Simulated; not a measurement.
# Se2Na2Cu2, r2SCAN: a self-consistent calculation at fixed positions

Program: an electronic-structure code (development build), plane waves with its own PAW datasets. The cell is strained, with displaced atoms. It was generated, and needn't be a real material.

## Input

Lengths are in Å, energies in eV and positions fractional. Keys for the starting density, mixing and convergence are left out.

```yaml
crystal:
  lattice:
    - [4.033093, 0.015363, 0.014104]
    - [0.015363, 4.12126, 0.004013]
    - [0.023461, 0.006675, 6.700699]
  atoms:
    - { symbol: Se, position: [0.197631, 0.236275, 0.698176] }
    - { symbol: Se, position: [0.747323, 0.69322, 0.266964] }
    - { symbol: Na, position: [0.272068, 0.233456, 0.167476] }
    - { symbol: Na, position: [0.719315, 0.734972, 0.811807] }
    - { symbol: Cu, position: [0.767514, 0.228734, 0.478178] }
    - { symbol: Cu, position: [0.21837, 0.733655, 0.505261] }
kpoints:
  mp_grid: { grid: [5, 5, 3], shift: [0.0, 0.0, 0.0] }
magnetization:
  spin_polarized: false
scf:
  occupations: { method: tetrahedron }
  lower_state_search: "off"
hamiltonian:
  pseudopotentials: { kind: paw }
  xc: r2scan
basis:
  ecutwfc: 500
```

## Result

- Free energy: -27199.9590 eV per cell, -4533.3265 eV per atom (its zero depends on the PAW datasets)
- Valence electrons: 88
- k-points at the start of the run: 38
- Spin: not polarised

Electrons near each atom are the smooth valence density's integral over a sphere (radii in Å: Se 1.40, Na 1.40, Cu 1.40). The spheres may overlap, only waves up to 11 Å⁻¹ are summed, and the values aren't ionic charges.

| Atom | Electrons |
|---|---|
| Se 1 | 15.28 |
| Se 2 | 15.22 |
| Na 3 | 8.33 |
| Na 4 | 8.32 |
| Cu 5 | 18.72 |
| Cu 6 | 18.63 |

Long-wave Fourier components of the smooth valence density, as the integral over the cell of the density times exp(-iG·r), in electrons:

| h k l | d, Å | Re | Im |
|---|---|---|---|
| 0 0 1 | 6.701 | -34.7 | -2.09 |
| 0 1 0 | 4.121 | -2.84 | -0.69 |
| 1 0 0 | 4.033 | 6.51 | 0.85 |
| 0 1 1 | 3.513 | 7.07 | 5.19 |
| 0 1 -1 | 3.507 | -7.54 | -1.96 |
| 1 0 1 | 3.466 | 5.79 | 4.76 |
| 1 0 -1 | 3.445 | -19.6 | -1.89 |
| 0 0 2 | 3.350 | 0.62 | -2.64 |
| 1 1 0 | 2.893 | -4.41 | -5.25 |
| 1 -1 0 | 2.872 | 4.97 | 0.17 |
| 1 1 1 | 2.662 | -26.4 | -4.29 |
| 1 1 -1 | 2.650 | -30.2 | -2.31 |
| 1 -1 1 | 2.643 | 21.2 | -1.22 |
| 1 -1 -1 | 2.636 | 35.1 | -4.57 |

This state isn't known to be the ground state.
